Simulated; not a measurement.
# CuN2Br2, Hartree-Fock: a self-consistent calculation at fixed positions

Program: an electronic-structure code (development build), plane waves with its own PAW datasets. The cell is a known structure type with other elements put in, at an estimated volume. It was generated, and needn't be a real material.

## Input

Lengths are in Å, energies in eV and positions fractional. Keys for the starting density, mixing and convergence are left out.

```yaml
crystal:
  lattice:
    - [-4.02275687, 0.0, 0.0]
    - [0.0, -4.1639914, 4.1639914]
    - [0.0, 4.1639914, 4.1639914]
  atoms:
    - { symbol: Cu, position: [0.0, 0.0, 0.0], spin: 1.0 }
    - { symbol: "N", position: [0.0, 0.75, 0.25] }
    - { symbol: "N", position: [0.0, 0.25, 0.75] }
    - { symbol: Br, position: [0.5, 0.233, 0.233] }
    - { symbol: Br, position: [0.5, 0.767, 0.767] }
kpoints:
  mp_grid: { grid: [5, 3, 3], shift: [0, 0, 0] }
magnetization:
  spin_polarized: true
scf:
  occupations: { method: cold, width: 0.0533 }
hamiltonian:
  pseudopotentials: { kind: paw }
  xc: hf
basis:
  ecutwfc: 420
```

## Result

- Free energy: -12825.2126 eV per cell, -2565.0425 eV per atom (its zero depends on the PAW datasets)
- Energy extrapolated to zero smearing: -12825.2126 eV per cell
- Valence electrons: 43
- k-points at the start of the run: 12
- Spin: collinear
- Total spin moment of the cell: about -5.0 μB

Electrons near each atom are the smooth valence density's integral over a sphere (radii in Å: Cu 1.40, N 1.02, Br 1.40). The spheres may overlap, only waves up to 11 Å⁻¹ are summed, and the values aren't ionic charges. The spin moments are the program's own, from other spheres that don't overlap.

| Atom | Electrons | Spin moment, μB |
|---|---|---|
| Cu 1 | 17.81 | 0.90 |
| N 2 | 4.11 | -2.29 |
| N 3 | 4.11 | -2.29 |
| Br 4 | 6.11 | -0.07 |
| Br 5 | 6.11 | -0.07 |

Long-wave Fourier components of the smooth valence density, as its integral over the cell times exp(-iG·r), in electrons:

| h k l | d, Å | Re | Im |
|---|---|---|---|
| 0 0 1 | 5.889 | 18.4 | 0.00 |
| 0 1 0 | 5.889 | 18.4 | 0.00 |
| 0 1 1 | 4.164 | 14.7 | 0.00 |
| 0 1 -1 | 4.164 | 17.3 | 0.00 |
| 1 0 0 | 4.023 | 14.5 | 0.00 |
| 1 0 1 | 3.322 | 14.1 | 0.00 |
| 1 0 -1 | 3.322 | 14.1 | 0.00 |
| 1 1 0 | 3.322 | 14.1 | 0.00 |
| 1 -1 0 | 3.322 | 14.1 | 0.00 |
| 0 0 2 | 2.944 | 2.71 | 0.00 |
| 0 2 0 | 2.944 | 2.71 | 0.00 |
| 1 1 1 | 2.893 | 25.3 | 0.00 |
| 1 1 -1 | 2.893 | 2.71 | 0.00 |
| 1 -1 1 | 2.893 | 2.71 | 0.00 |

This state isn't known to be the ground state.
